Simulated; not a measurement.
# Os4Se8S, r2SCAN: a self-consistent calculation at fixed positions

Program: an electronic-structure code (development build), plane waves with its own PAW datasets. The cell is a crystal's, with a point defect. It was generated, and needn't be a real material.

## Input

Lengths are in Å, energies in eV and positions fractional. Keys for the starting density, mixing and convergence are left out.

```yaml
crystal:
  lattice:
    - [5.9132, -0.086141, -0.04694]
    - [-0.086141, 6.143569, -0.032023]
    - [-0.04694, -0.032023, 5.986722]
  atoms:
    - { symbol: Os, position: [0.022017, 0.009485, 0.049481] }
    - { symbol: Os, position: [0.535558, 0.994811, 0.507097] }
    - { symbol: Os, position: [0.485974, 0.514546, 0.018271] }
    - { symbol: Os, position: [0.005393, 0.476204, 0.524669] }
    - { symbol: Se, position: [0.37794, 0.369932, 0.373677] }
    - { symbol: Se, position: [0.097298, 0.60202, 0.870066] }
    - { symbol: Se, position: [0.891722, 0.139255, 0.608467] }
    - { symbol: Se, position: [0.633461, 0.88383, 0.162708] }
    - { symbol: Se, position: [0.642807, 0.66444, 0.615802] }
    - { symbol: Se, position: [0.864141, 0.383761, 0.141135] }
    - { symbol: Se, position: [0.149985, 0.883663, 0.390947] }
    - { symbol: Se, position: [0.397341, 0.171493, 0.87989] }
    - { symbol: S, position: [0.253136, 0.864877, 0.734384] }
kpoints:
  mp_grid: { grid: [3, 3, 3], shift: [0.0, 0.5, 0.0] }
magnetization:
  spin_polarized: false
scf:
  occupations: { method: fermi_dirac, width: 0.0224 }
  lower_state_search: "off"
hamiltonian:
  pseudopotentials: { kind: paw }
  xc: r2scan
total_charge: 1
basis:
  ecutwfc: 500
```

## Result

- Free energy: -90329.5545 eV per cell, -6948.4273 eV per atom (its zero depends on the PAW datasets)
- Energy extrapolated to zero smearing: -90329.5503 eV per cell
- Valence electrons: 197
- k-points at the start of the run: 14
- Spin: not polarised

Electrons near each atom are the smooth valence density's integral over a sphere (radii in Å: Os 1.40, Se 1.40, S 1.32). The spheres may overlap, only waves up to 11 Å⁻¹ are summed, and the values aren't ionic charges.

| Atom | Electrons |
|---|---|
| Os 1 | 14.90 |
| Os 2 | 15.54 |
| Os 3 | 15.06 |
| Os 4 | 15.29 |
| Se 5 | 15.19 |
| Se 6 | 15.82 |
| Se 7 | 15.54 |
| Se 8 | 15.37 |
| Se 9 | 15.35 |
| Se 10 | 15.25 |
| Se 11 | 15.62 |
| Se 12 | 15.46 |
| S 13 | 6.30 |

Long-wave Fourier components of the smooth valence density, as its integral over the cell times exp(-iG·r), in electrons:

| h k l | d, Å | Re | Im |
|---|---|---|---|
| 0 1 0 | 6.141 | 1.32 | -1.22 |
| 0 0 1 | 5.986 | -7.13 | -2.10 |
| 1 0 0 | 5.911 | 0.57 | -1.97 |
| 1 -1 0 | 4.321 | -1.80 | 3.35 |
| 0 1 -1 | 4.310 | -5.10 | 1.00 |
| 0 1 1 | 4.263 | -9.61 | -7.21 |
| 1 0 -1 | 4.240 | -6.09 | -6.73 |
| 1 1 0 | 4.199 | -4.91 | -2.34 |
| 1 0 1 | 4.173 | 3.38 | -0.30 |
| 1 -1 -1 | 3.510 | 7.81 | -0.85 |
| 1 -1 1 | 3.497 | 12.5 | -14.5 |
| 1 1 -1 | 3.468 | 11.5 | 12.5 |
| 1 1 1 | 3.408 | 6.48 | -1.14 |
| 0 2 0 | 3.071 | 29.2 | 6.93 |

This state isn't known to be the ground state.
